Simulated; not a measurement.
# N6FeO6Ag3, PBE: a self-consistent calculation at fixed positions

Program: an electronic-structure code (development build), plane waves with its own PAW datasets. The cell is a known structure type with other elements put in, at an estimated volume. It was generated, and needn't be a real material.

## Input

Lengths are in Å, energies in eV and positions fractional. Keys for the starting density, mixing and convergence are left out.

```yaml
crystal:
  lattice:
    - [6.874985, 0.0, 0.0]
    - [-3.437493, 5.953916, 0.0]
    - [0.0, 0.0, 7.696233]
  atoms:
    - { symbol: "N", position: [0.34271, 0.0, 0.26911] }
    - { symbol: "N", position: [0.0, 0.34271, 0.26911] }
    - { symbol: "N", position: [0.65729, 0.65729, 0.26911] }
    - { symbol: "N", position: [0.0, 0.65729, 0.73089] }
    - { symbol: "N", position: [0.65729, 0.0, 0.73089] }
    - { symbol: "N", position: [0.34271, 0.34271, 0.73089] }
    - { symbol: Fe, position: [0.0, 0.0, 0.0] }
    - { symbol: O, position: [0.22468, 0.0, 0.15765] }
    - { symbol: O, position: [0.0, 0.22468, 0.15765] }
    - { symbol: O, position: [0.77532, 0.77532, 0.15765] }
    - { symbol: O, position: [0.0, 0.77532, 0.84235] }
    - { symbol: O, position: [0.77532, 0.0, 0.84235] }
    - { symbol: O, position: [0.22468, 0.22468, 0.84235] }
    - { symbol: Ag, position: [0.5, 0.0, 0.5] }
    - { symbol: Ag, position: [0.0, 0.5, 0.5] }
    - { symbol: Ag, position: [0.5, 0.5, 0.5] }
kpoints:
  mp_grid: { grid: [3, 3, 3], shift: [0.0, 0.0, 0.0] }
magnetization:
  spin_polarized: false
scf:
  occupations: { method: fermi_dirac, width: 0.0134 }
  lower_state_search: "off"
hamiltonian:
  pseudopotentials: { kind: paw }
  xc: pbe
basis:
  ecutwfc: 420
```

## Result

- Free energy: -32934.1887 eV per cell, -2058.3868 eV per atom (its zero depends on the PAW datasets)
- Energy extrapolated to zero smearing: -32934.1815 eV per cell
- Valence electrons: 139
- k-points at the start of the run: 7
- Spin: not polarised

Electrons near each atom are the smooth valence density's integral over a sphere (radii in Å: N 1.02, Fe 1.40, O 0.95, Ag 1.40). The spheres may overlap, only waves up to 11 Å⁻¹ are summed, and the values aren't ionic charges.

| Atom | Electrons |
|---|---|
| N 1 | 5.50 |
| N 2 | 5.50 |
| N 3 | 5.50 |
| N 4 | 5.50 |
| N 5 | 5.50 |
| N 6 | 5.50 |
| Fe 7 | 16.28 |
| O 8 | 6.06 |
| O 9 | 6.06 |
| O 10 | 6.06 |
| O 11 | 6.06 |
| O 12 | 6.06 |
| O 13 | 6.06 |
| Ag 14 | 18.00 |
| Ag 15 | 18.00 |
| Ag 16 | 18.00 |

Long-wave Fourier components of the smooth valence density, as its integral over the cell times exp(-iG·r), in electrons:

| h k l | d, Å | Re | Im |
|---|---|---|---|
| 0 0 1 | 7.696 | -22.7 | 0.00 |
| 0 1 0 | 5.954 | 11.0 | 0.00 |
| 1 0 0 | 5.954 | 11.0 | 0.00 |
| 1 -1 0 | 5.954 | 11.0 | 0.00 |
| 0 1 1 | 4.709 | 37.1 | 0.00 |
| 0 1 -1 | 4.709 | 37.1 | 0.00 |
| 1 0 1 | 4.709 | 37.1 | 0.00 |
| 1 0 -1 | 4.709 | 37.1 | 0.00 |
| 1 -1 1 | 4.709 | 37.1 | 0.00 |
| 1 -1 -1 | 4.709 | 37.1 | 0.00 |
| 0 0 2 | 3.848 | 23.0 | 0.00 |
| 1 1 0 | 3.438 | -17.9 | 0.00 |
| 1 -2 0 | 3.438 | -17.9 | 0.00 |
| 2 -1 0 | 3.438 | -17.9 | 0.00 |

This state isn't known to be the ground state.
